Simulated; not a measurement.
# Gd6Sb2O6, r2SCAN: a self-consistent calculation at fixed positions

Program: an electronic-structure code (development build), plane waves with its own PAW datasets. The cell is strained, with displaced atoms. It was generated, and needn't be a real material.

## Input

Lengths are in Å, energies in eV and positions fractional. Keys for the starting density, mixing and convergence are left out.

```yaml
crystal:
  lattice:
    - [-0.138516, 3.952743, 0.066865]
    - [6.593337, -2.212237, -0.060391]
    - [-0.996713, 1.832165, -10.591061]
  atoms:
    - { symbol: Gd, position: [0.116837, 0.838535, 0.572087] }
    - { symbol: Gd, position: [0.870649, 0.186565, 0.429109] }
    - { symbol: Gd, position: [0.35291, 0.910974, 0.214544] }
    - { symbol: Gd, position: [0.671552, 0.094033, 0.769061] }
    - { symbol: Gd, position: [0.853754, 0.652975, 0.899997] }
    - { symbol: Gd, position: [0.138738, 0.376943, 0.092626] }
    - { symbol: Sb, position: [0.367843, 0.443382, 0.695405] }
    - { symbol: Sb, position: [0.632836, 0.545646, 0.326054] }
    - { symbol: O, position: [0.283523, 0.038001, 0.410697] }
    - { symbol: O, position: [0.655238, 0.951818, 0.581251] }
    - { symbol: O, position: [0.369184, 0.715105, 0.010026] }
    - { symbol: O, position: [0.671585, 0.299232, 0.983159] }
    - { symbol: O, position: [0.878704, 0.107273, 0.204121] }
    - { symbol: O, position: [0.060863, 0.92792, 0.800711] }
kpoints:
  mp_grid: { grid: [5, 3, 2], shift: [0.0, 0.5, 0.0] }
magnetization:
  spin_polarized: false
scf:
  occupations: { method: fermi_dirac }
  lower_state_search: standard
hamiltonian:
  pseudopotentials: { kind: paw }
  xc: r2scan
basis:
  ecutwfc: 500
```

## Result

- Free energy: -72461.9105 eV per cell, -5175.8508 eV per atom (its zero depends on the PAW datasets)
- Energy extrapolated to zero smearing: -72461.4489 eV per cell
- Valence electrons: 174
- k-points at the start of the run: 16
- Spin: not polarised

Electrons near each atom are the smooth valence density's integral over a sphere (radii in Å: Gd 1.40, Sb 1.40, O 0.95). The spheres may overlap, only waves up to 11 Å⁻¹ are summed, and the values aren't ionic charges.

| Atom | Electrons |
|---|---|
| Gd 1 | 16.13 |
| Gd 2 | 15.96 |
| Gd 3 | 16.01 |
| Gd 4 | 15.98 |
| Gd 5 | 15.94 |
| Gd 6 | 15.90 |
| Sb 7 | 13.21 |
| Sb 8 | 13.16 |
| O 9 | 5.82 |
| O 10 | 5.88 |
| O 11 | 5.68 |
| O 12 | 5.65 |
| O 13 | 5.76 |
| O 14 | 5.75 |

Long-wave Fourier components of the smooth valence density, as the integral over the cell of the density times exp(-iG·r), in electrons:

| h k l | d, Å | Re | Im |
|---|---|---|---|
| 0 0 1 | 10.624 | -3.12 | 1.79 |
| 0 1 0 | 6.489 | 12.9 | -1.13 |
| 0 1 -1 | 5.758 | -16.5 | 0.79 |
| 0 1 1 | 5.340 | -30.7 | 3.86 |
| 0 0 2 | 5.312 | -8.61 | 0.86 |
| 0 1 -2 | 4.292 | -10.3 | 6.07 |
| 0 1 2 | 3.950 | -9.55 | -1.20 |
| 1 -1 0 | 3.796 | -10.3 | 2.00 |
| 1 -1 1 | 3.786 | 3.50 | 8.86 |
| 1 0 0 | 3.678 | 4.15 | 3.73 |
| 1 0 1 | 3.610 | -9.59 | 0.81 |
| 0 0 3 | 3.541 | -1.66 | -4.97 |
| 1 -1 -1 | 3.395 | -12.8 | -2.63 |
| 1 -1 2 | 3.374 | 17.6 | 5.14 |

This state isn't known to be the ground state. Spin polarisation was switched off, and a magnetic state may lie much lower.
